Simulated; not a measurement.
# Pb2Tl4Zr2S8, r2SCAN: a self-consistent calculation at fixed positions

Program: an electronic-structure code (development build), plane waves with its own PAW datasets. The cell is strained, with displaced atoms. It was generated, and needn't be a real material.

## Input

Lengths are in Å, energies in eV and positions fractional. Keys for the starting density, mixing and convergence are left out.

```yaml
crystal:
  lattice:
    - [-0.093993, 8.016645, 0.063167]
    - [7.584427, -4.096748, -0.02023]
    - [2.144678, -0.074333, -6.208636]
  atoms:
    - { symbol: Pb, position: [0.637496, 0.026722, 0.776484] }
    - { symbol: Pb, position: [0.394621, 0.00693, 0.287061] }
    - { symbol: Tl, position: [0.629329, 0.474599, 0.738194] }
    - { symbol: Tl, position: [0.107708, 0.474426, 0.787617] }
    - { symbol: Tl, position: [0.348402, 0.457497, 0.235643] }
    - { symbol: Tl, position: [0.876648, 0.516541, 0.263708] }
    - { symbol: Zr, position: [0.114862, 0.992703, 0.723795] }
    - { symbol: Zr, position: [0.931131, 0.054778, 0.266638] }
    - { symbol: S, position: [0.211305, 0.186781, 0.051192] }
    - { symbol: S, position: [0.003371, 0.782126, 0.527873] }
    - { symbol: S, position: [0.757456, 0.809155, 0.991465] }
    - { symbol: S, position: [0.952958, 0.181103, 0.534256] }
    - { symbol: S, position: [0.454281, 0.196692, 0.489001] }
    - { symbol: S, position: [0.225522, 0.74707, 0.948706] }
    - { symbol: S, position: [0.570178, 0.791558, 0.493416] }
    - { symbol: S, position: [0.761556, 0.205362, 0.065827] }
kpoints:
  mp_grid: { grid: [3, 3, 3], shift: [0.5, 0.0, 0.5] }
magnetization:
  spin_polarized: false
scf:
  occupations: { method: fermi_dirac, width: 0.0333 }
  lower_state_search: "off"
hamiltonian:
  pseudopotentials: { kind: paw }
  xc: r2scan
basis:
  ecutwfc: 500
```

## Result

- Free energy: -85323.6421 eV per cell, -5332.7276 eV per atom (its zero depends on the PAW datasets)
- Energy extrapolated to zero smearing: -85323.6421 eV per cell
- Valence electrons: 152
- k-points at the start of the run: 14
- Spin: not polarised

Electrons near each atom are the smooth valence density's integral over a sphere (radii in Å: Pb 1.40, Tl 1.40, Zr 1.40, S 1.32). The spheres may overlap, only waves up to 11 Å⁻¹ are summed, and the values aren't ionic charges.

| Atom | Electrons |
|---|---|
| Pb 1 | 12.06 |
| Pb 2 | 12.16 |
| Tl 3 | 11.20 |
| Tl 4 | 11.29 |
| Tl 5 | 11.28 |
| Tl 6 | 11.20 |
| Zr 7 | 9.95 |
| Zr 8 | 10.31 |
| S 9 | 5.59 |
| S 10 | 5.47 |
| S 11 | 5.32 |
| S 12 | 5.63 |
| S 13 | 5.60 |
| S 14 | 5.33 |
| S 15 | 5.27 |
| S 16 | 5.49 |

Long-wave Fourier components of the smooth valence density, as its integral over the cell times exp(-iG·r), in electrons:

| h k l | d, Å | Re | Im |
|---|---|---|---|
| 0 1 0 | 7.127 | 11.0 | -9.95 |
| 1 -1 0 | 7.037 | -1.29 | -0.38 |
| 1 0 0 | 6.936 | 5.04 | 1.51 |
| 0 0 1 | 6.211 | -2.34 | -0.60 |
| 0 1 1 | 5.686 | -11.6 | -0.61 |
| 1 -1 -1 | 5.120 | -2.18 | 11.6 |
| 1 0 1 | 5.000 | -3.93 | -0.25 |
| 1 0 -1 | 4.327 | 7.66 | -2.47 |
| 1 -1 1 | 4.300 | -4.71 | 4.71 |
| 1 -2 0 | 4.118 | -6.28 | 4.60 |
| 0 1 -1 | 4.073 | -0.47 | -0.26 |
| 1 1 0 | 4.057 | -3.81 | 2.05 |
| 1 -2 -1 | 4.008 | -2.66 | -2.49 |
| 2 -1 0 | 4.007 | 1.54 | -0.06 |

This state isn't known to be the ground state.
